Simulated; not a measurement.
# Zr2O2I2, PBE with spin-orbit coupling: a self-consistent calculation at fixed positions

Program: an electronic-structure code (development build), plane waves with its own PAW datasets. The cell is a known structure type with other elements put in, then strained and with its atoms displaced. It was generated, and needn't be a real material.

## Input

Lengths are in Å, energies in eV and positions fractional. Keys for the starting density, mixing and convergence are left out.

```yaml
crystal:
  lattice:
    - [3.843764, -0.02002, 0.006186]
    - [-0.02002, 3.820238, -0.006233]
    - [0.013871, -0.013975, 8.617571]
  atoms:
    - { symbol: Zr, position: [0.001285, 0.507362, 0.127727] }
    - { symbol: Zr, position: [0.551549, 0.971906, 0.875911] }
    - { symbol: O, position: [0.020409, 0.97872, 0.01703] }
    - { symbol: O, position: [0.522685, 0.501723, 0.99891] }
    - { symbol: I, position: [0.035326, 0.537961, 0.657344] }
    - { symbol: I, position: [0.474046, 0.996505, 0.328782] }
kpoints:
  mp_grid: { grid: [5, 5, 2], shift: [0.5, 0.0, 0.0] }
magnetization:
  noncollinear: true
  spin_orbit: true
scf:
  occupations: { method: fermi_dirac, width: 0.0136 }
hamiltonian:
  pseudopotentials: { kind: paw_fr }
  xc: pbe
basis:
  ecutwfc: 420
```

## Result

- Free energy: -24542.3831 eV per cell, -4090.3972 eV per atom (its zero depends on the PAW datasets)
- Energy extrapolated to zero smearing: -24542.3819 eV per cell
- Valence electrons: 70
- k-points at the start of the run: 26
- Spin: spinor wavefunctions, with every site's spin moment under 0.01 μB

Electrons near each atom are the smooth valence density's integral over a sphere (radii in Å: Zr 1.40, O 0.95, I 1.40). The spheres may overlap, only waves up to 11 Å⁻¹ are summed, and the values aren't ionic charges.

| Atom | Electrons |
|---|---|
| Zr 1 | 10.16 |
| Zr 2 | 10.05 |
| O 3 | 5.76 |
| O 4 | 5.76 |
| I 5 | 15.10 |
| I 6 | 15.13 |

Long-wave Fourier components of the smooth valence density, as its integral over the cell times exp(-iG·r), in electrons:

| h k l | d, Å | Re | Im |
|---|---|---|---|
| 0 0 1 | 8.617 | 10.5 | -1.46 |
| 0 0 2 | 4.309 | -1.98 | -2.12 |
| 1 0 0 | 3.844 | 0.28 | -2.24 |
| 0 1 0 | 3.820 | 0.19 | 5.53 |
| 1 0 1 | 3.514 | -1.83 | 13.0 |
| 1 0 -1 | 3.506 | 0.57 | -5.29 |
| 0 1 -1 | 3.497 | 3.23 | 10.4 |
| 0 1 1 | 3.488 | -1.96 | -9.94 |
| 1 0 2 | 2.873 | -1.44 | -26.7 |
| 0 0 3 | 2.873 | 19.9 | 1.52 |
| 1 0 -2 | 2.864 | 3.75 | 30.3 |
| 0 1 -2 | 2.863 | -2.79 | -27.2 |
| 0 1 2 | 2.854 | -0.15 | 26.3 |
| 1 -1 0 | 2.724 | -20.1 | -0.75 |

A later search on this cell and these settings reached a state 11 meV per atom lower, so the state above isn't the ground state.
